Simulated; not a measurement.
# Li4Zn2Sn2Se8, PBEsol: a self-consistent calculation at fixed positions

Program: an electronic-structure code (development build), plane waves with its own PAW datasets. The cell is a known structure type with other elements put in, at an estimated volume, with no exact symmetry. It was generated, and needn't be a real material.

## Input

Lengths are in Å, energies in eV and positions fractional. Keys for the starting density, mixing and convergence are left out.

```yaml
crystal:
  lattice:
    - [6.67806227, 0.04251996, -0.08405252]
    - [0.04451461, 7.10712728, 0.07781381]
    - [-0.11498433, 0.0934547, 8.57259386]
  atoms:
    - { symbol: Li, position: [0.042922, 0.871913, 0.890266] }
    - { symbol: Li, position: [0.550122, 0.150533, 0.392241] }
    - { symbol: Li, position: [0.552415, 0.712146, 0.094823] }
    - { symbol: Li, position: [0.050269, 0.32025, 0.643049] }
    - { symbol: Zn, position: [0.524141, 0.656707, 0.641438] }
    - { symbol: Zn, position: [0.031653, 0.287648, 0.144158] }
    - { symbol: Sn, position: [0.982924, 0.82135, 0.37473] }
    - { symbol: Sn, position: [0.505266, 0.166928, 0.912411] }
    - { symbol: Se, position: [0.669268, 0.344901, 0.639356] }
    - { symbol: Se, position: [0.090473, 0.65651, 0.181199] }
    - { symbol: Se, position: [0.643546, 0.877826, 0.87851] }
    - { symbol: Se, position: [0.178365, 0.145654, 0.393028] }
    - { symbol: Se, position: [0.665763, 0.830213, 0.440051] }
    - { symbol: Se, position: [0.160458, 0.183218, 0.933318] }
    - { symbol: Se, position: [0.09776, 0.68766, 0.629563] }
    - { symbol: Se, position: [0.650411, 0.331411, 0.158885] }
kpoints:
  mp_grid: { grid: [3, 3, 2], shift: [0.5, 0.5, 0.0] }
magnetization:
  spin_polarized: false
scf:
  occupations: { method: fermi_dirac }
  lower_state_search: "off"
hamiltonian:
  pseudopotentials: { kind: paw }
  xc: pbesol
basis:
  ecutwfc: 420
```

## Result

- Free energy: -62674.4346 eV per cell, -3917.1522 eV per atom (its zero depends on the PAW datasets)
- Energy extrapolated to zero smearing: -62674.4343 eV per cell
- Valence electrons: 192
- k-points at the start of the run: 10
- Spin: not polarised

Electrons near each atom are the smooth valence density's integral over a sphere (radii in Å: Li 1.40, Zn 1.40, Sn 1.40, Se 1.40). The spheres may overlap, only waves up to 11 Å⁻¹ are summed, and the values aren't ionic charges.

| Atom | Electrons |
|---|---|
| Li 1 | 2.68 |
| Li 2 | 2.89 |
| Li 3 | 2.62 |
| Li 4 | 2.64 |
| Zn 5 | 11.19 |
| Zn 6 | 11.42 |
| Sn 7 | 12.83 |
| Sn 8 | 12.49 |
| Se 9 | 14.97 |
| Se 10 | 15.29 |
| Se 11 | 15.27 |
| Se 12 | 15.02 |
| Se 13 | 15.40 |
| Se 14 | 15.39 |
| Se 15 | 15.05 |
| Se 16 | 15.01 |

Long-wave Fourier components of the smooth valence density, as the integral over the cell of the density times exp(-iG·r), in electrons:

| h k l | d, Å | Re | Im |
|---|---|---|---|
| 0 0 1 | 8.569 | -4.64 | -4.12 |
| 0 1 0 | 7.105 | 7.83 | -2.32 |
| 1 0 0 | 6.676 | 6.30 | 8.25 |
| 0 1 1 | 5.530 | -0.71 | -31.1 |
| 0 1 -1 | 5.411 | 10.9 | -32.8 |
| 1 0 -1 | 5.335 | 2.29 | 22.6 |
| 1 0 1 | 5.201 | -12.4 | -34.8 |
| 1 1 0 | 4.897 | -13.0 | 6.19 |
| 1 -1 0 | 4.834 | 5.81 | -13.0 |
| 0 0 2 | 4.285 | 6.24 | -2.90 |
| 1 -1 -1 | 4.273 | -1.81 | 7.92 |
| 1 1 -1 | 4.259 | -14.7 | -1.64 |
| 1 1 1 | 4.245 | -8.37 | -1.50 |
| 1 -1 1 | 4.150 | -17.1 | 4.41 |

This state isn't known to be the ground state.
